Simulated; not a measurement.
# Mn2P2Rb2, HSE06: a self-consistent calculation at fixed positions

Program: an electronic-structure code (development build), plane waves with its own PAW datasets. The cell matches entry 1521903 of the Crystallography Open Database, at 0.975 times its volume per atom.

## Input

Lengths are in Å, energies in eV and positions fractional. Keys for the starting density, mixing and convergence are left out.

```yaml
crystal:
  lattice:
    - [4.22971208, 0.0, 0.0]
    - [0.0, 4.22971208, 0.0]
    - [0.0, 0.0, 7.8873323]
  atoms:
    - { symbol: Mn, position: [0.0, 0.0, 0.0], spin: 4.5 }
    - { symbol: Mn, position: [0.5, 0.5, 0.0], spin: -4.5 }
    - { symbol: P, position: [0.0, 0.5, 0.1764], spin: 0.0 }
    - { symbol: P, position: [0.5, 0.0, 0.8236], spin: 0.0 }
    - { symbol: Rb, position: [0.0, 0.5, 0.6414], spin: 0.0 }
    - { symbol: Rb, position: [0.5, 0.0, 0.3586], spin: 0.0 }
kpoints:
  mp_grid: { grid: [4, 4, 3], shift: [0, 0, 0] }
magnetization:
  spin_polarized: true
scf:
  occupations: { method: fermi_dirac, width: 0.0659 }
hamiltonian:
  pseudopotentials: { kind: paw }
  xc: hse06
basis:
  ecutwfc: 420
```

## Result

- Free energy: -15851.6187 eV per cell, -2641.9365 eV per atom (its zero depends on the PAW datasets)
- Energy extrapolated to zero smearing: -15851.6187 eV per cell
- Valence electrons: 58
- k-points at the start of the run: 12
- Spin: collinear
- Total spin moment of the cell: about 0.0 μB

Electrons near each atom are the smooth valence density's integral over a sphere (radii in Å: Mn 1.40, P 1.39, Rb 1.40). The spheres may overlap, only waves up to 11 Å⁻¹ are summed, and the values aren't ionic charges. The spin moments are the program's own, from other spheres that don't overlap.

| Atom | Electrons | Spin moment, μB |
|---|---|---|
| Mn 1 | 14.15 | 4.19 |
| Mn 2 | 14.15 | -4.19 |
| P 3 | 4.65 | 0.00 |
| P 4 | 4.65 | 0.00 |
| Rb 5 | 7.51 | 0.00 |
| Rb 6 | 7.51 | 0.00 |

Long-wave Fourier components of the smooth valence density, as its integral over the cell times exp(-iG·r), in electrons:

| h k l | d, Å | Re | Im |
|---|---|---|---|
| 0 0 1 | 7.887 | 22.3 | 0.00 |
| 0 0 2 | 3.944 | 17.7 | 0.00 |
| 0 1 1 | 3.728 | 0.00 | -3.20 |
| 0 1 -1 | 3.728 | 0.00 | 3.20 |
| 1 0 1 | 3.728 | 0.00 | 3.20 |
| 1 0 -1 | 3.728 | 0.00 | -3.20 |
| 1 1 0 | 2.991 | 8.55 | 0.00 |
| 1 -1 0 | 2.991 | 8.55 | 0.00 |
| 0 1 2 | 2.884 | 0.00 | 10.4 |
| 0 1 -2 | 2.884 | 0.00 | -10.4 |
| 1 0 2 | 2.884 | 0.00 | -10.4 |
| 1 0 -2 | 2.884 | 0.00 | 10.4 |
| 1 1 1 | 2.796 | 23.3 | 0.00 |
| 1 1 -1 | 2.796 | 23.3 | 0.00 |

This state isn't known to be the ground state.
